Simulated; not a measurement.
# GeAs4SrLi2, r2SCAN: a self-consistent calculation at fixed positions

Program: an electronic-structure code (development build), plane waves with its own PAW datasets. The cell is a known structure type with other elements put in, then strained and with its atoms displaced. It was generated, and needn't be a real material.

## Input

Lengths are in Å, energies in eV and positions fractional. Keys for the starting density, mixing and convergence are left out.

```yaml
crystal:
  lattice:
    - [-3.409508, 3.362161, 3.791157]
    - [3.357379, -3.340584, 3.728947]
    - [3.498675, 3.429751, -3.772945]
  atoms:
    - { symbol: Ge, position: [0.498796, 0.496762, 0.998455] }
    - { symbol: As, position: [0.134281, 0.537289, 0.004539] }
    - { symbol: As, position: [0.455236, 0.465331, 0.61075] }
    - { symbol: As, position: [0.525537, 0.149449, 0.003721] }
    - { symbol: As, position: [0.875136, 0.862874, 0.399623] }
    - { symbol: Sr, position: [0.007848, 0.999718, 0.003213] }
    - { symbol: Li, position: [0.745649, 0.26037, 0.502932] }
    - { symbol: Li, position: [0.241162, 0.759234, 0.496617] }
kpoints:
  mp_grid: { grid: [4, 4, 4], shift: [0.5, 0.0, 0.0] }
magnetization:
  spin_polarized: false
scf:
  occupations: { method: fermi_dirac }
  lower_state_search: "off"
hamiltonian:
  pseudopotentials: { kind: paw }
  xc: r2scan
basis:
  ecutwfc: 500
```

## Result

- Free energy: -27728.4283 eV per cell, -3466.0535 eV per atom (its zero depends on the PAW datasets)
- Energy extrapolated to zero smearing: -27728.3406 eV per cell
- Valence electrons: 90
- k-points at the start of the run: 32
- Spin: not polarised

Electrons near each atom are the smooth valence density's integral over a sphere (radii in Å: Ge 1.40, As 1.40, Sr 1.40, Li 1.40). The spheres may overlap, only waves up to 11 Å⁻¹ are summed, and the values aren't ionic charges.

| Atom | Electrons |
|---|---|
| Ge 1 | 13.64 |
| As 2 | 14.09 |
| As 3 | 14.12 |
| As 4 | 14.24 |
| As 5 | 14.06 |
| Sr 6 | 8.08 |
| Li 7 | 2.78 |
| Li 8 | 2.89 |

Long-wave Fourier components of the smooth valence density, as its integral over the cell times exp(-iG·r), in electrons:

| h k l | d, Å | Re | Im |
|---|---|---|---|
| 1 0 -1 | 5.100 | -14.2 | 0.90 |
| 1 0 0 | 5.054 | -12.1 | -2.49 |
| 0 1 0 | 5.032 | -13.8 | -0.63 |
| 0 1 -1 | 5.025 | -14.2 | -0.30 |
| 0 0 1 | 4.888 | 19.6 | -0.05 |
| 1 -1 0 | 4.762 | 19.9 | -2.80 |
| 1 1 -1 | 3.760 | -9.07 | -0.26 |
| 1 -1 -1 | 3.427 | -13.4 | -2.27 |
| 1 -1 1 | 3.395 | -15.2 | -0.27 |
| 1 1 -2 | 2.988 | 13.8 | 30.6 |
| 1 1 0 | 2.972 | 16.6 | 32.5 |
| 2 0 -1 | 2.970 | 17.5 | -30.5 |
| 0 2 -1 | 2.932 | 15.0 | -31.6 |
| 1 0 -2 | 2.869 | 1.69 | -20.0 |

This state isn't known to be the ground state.
